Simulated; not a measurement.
# LaBi2, PBE: a self-consistent calculation at fixed positions

Program: an electronic-structure code (development build), plane waves with its own PAW datasets. The cell is a known structure type with other elements put in, then strained and with its atoms displaced. It was generated, and needn't be a real material.

## Input

Lengths are in Å, energies in eV and positions fractional. Keys for the starting density, mixing and convergence are left out.

```yaml
crystal:
  lattice:
    - [1.991775, 3.464172, 0.044664]
    - [-2.001394, 3.469725, 0.043355]
    - [0.002117, 0.08213, 6.554139]
  atoms:
    - { symbol: La, position: [0.995633, 0.985559, 0.996323] }
    - { symbol: Bi, position: [0.331078, 0.332947, 0.242236] }
    - { symbol: Bi, position: [0.67141, 0.673535, 0.753943] }
kpoints:
  mp_grid: { grid: [5, 5, 3], shift: [0.5, 0.0, 0.0] }
magnetization:
  spin_polarized: false
scf:
  occupations: { method: fermi_dirac }
  lower_state_search: "off"
hamiltonian:
  pseudopotentials: { kind: paw }
  xc: pbe
basis:
  ecutwfc: 420
```

## Result

- Free energy: -31039.9232 eV per cell, -10346.6411 eV per atom (its zero depends on the PAW datasets)
- Energy extrapolated to zero smearing: -31039.8773 eV per cell
- Valence electrons: 41
- k-points at the start of the run: 38
- Spin: not polarised

Electrons near each atom are the smooth valence density's integral over a sphere (radii in Å: La 1.40, Bi 1.40). The spheres may overlap, only waves up to 11 Å⁻¹ are summed, and the values aren't ionic charges.

| Atom | Electrons |
|---|---|
| La 1 | 8.81 |
| Bi 2 | 13.06 |
| Bi 3 | 13.08 |

Long-wave Fourier components of the smooth valence density, as its integral over the cell times exp(-iG·r), in electrons:

| h k l | d, Å | Re | Im |
|---|---|---|---|
| 0 0 1 | 6.553 | 9.66 | 0.21 |
| 1 1 0 | 3.466 | -4.74 | 0.88 |
| 0 1 0 | 3.464 | -3.68 | 0.65 |
| 1 0 0 | 3.456 | -3.70 | 0.21 |
| 0 0 2 | 3.276 | -12.5 | -0.20 |
| 1 1 1 | 3.096 | 17.5 | 0.38 |
| 0 1 1 | 3.078 | -10.3 | 0.60 |
| 1 0 1 | 3.074 | -10.3 | 0.15 |
| 0 1 -1 | 3.048 | 17.8 | -0.17 |
| 1 0 -1 | 3.040 | 17.8 | -0.25 |
| 1 1 -1 | 3.032 | -9.67 | 0.95 |
| 1 1 2 | 2.412 | 9.73 | 0.36 |
| 0 1 2 | 2.395 | 7.30 | 0.36 |
| 1 0 2 | 2.393 | 7.32 | 0.26 |

This state isn't known to be the ground state.
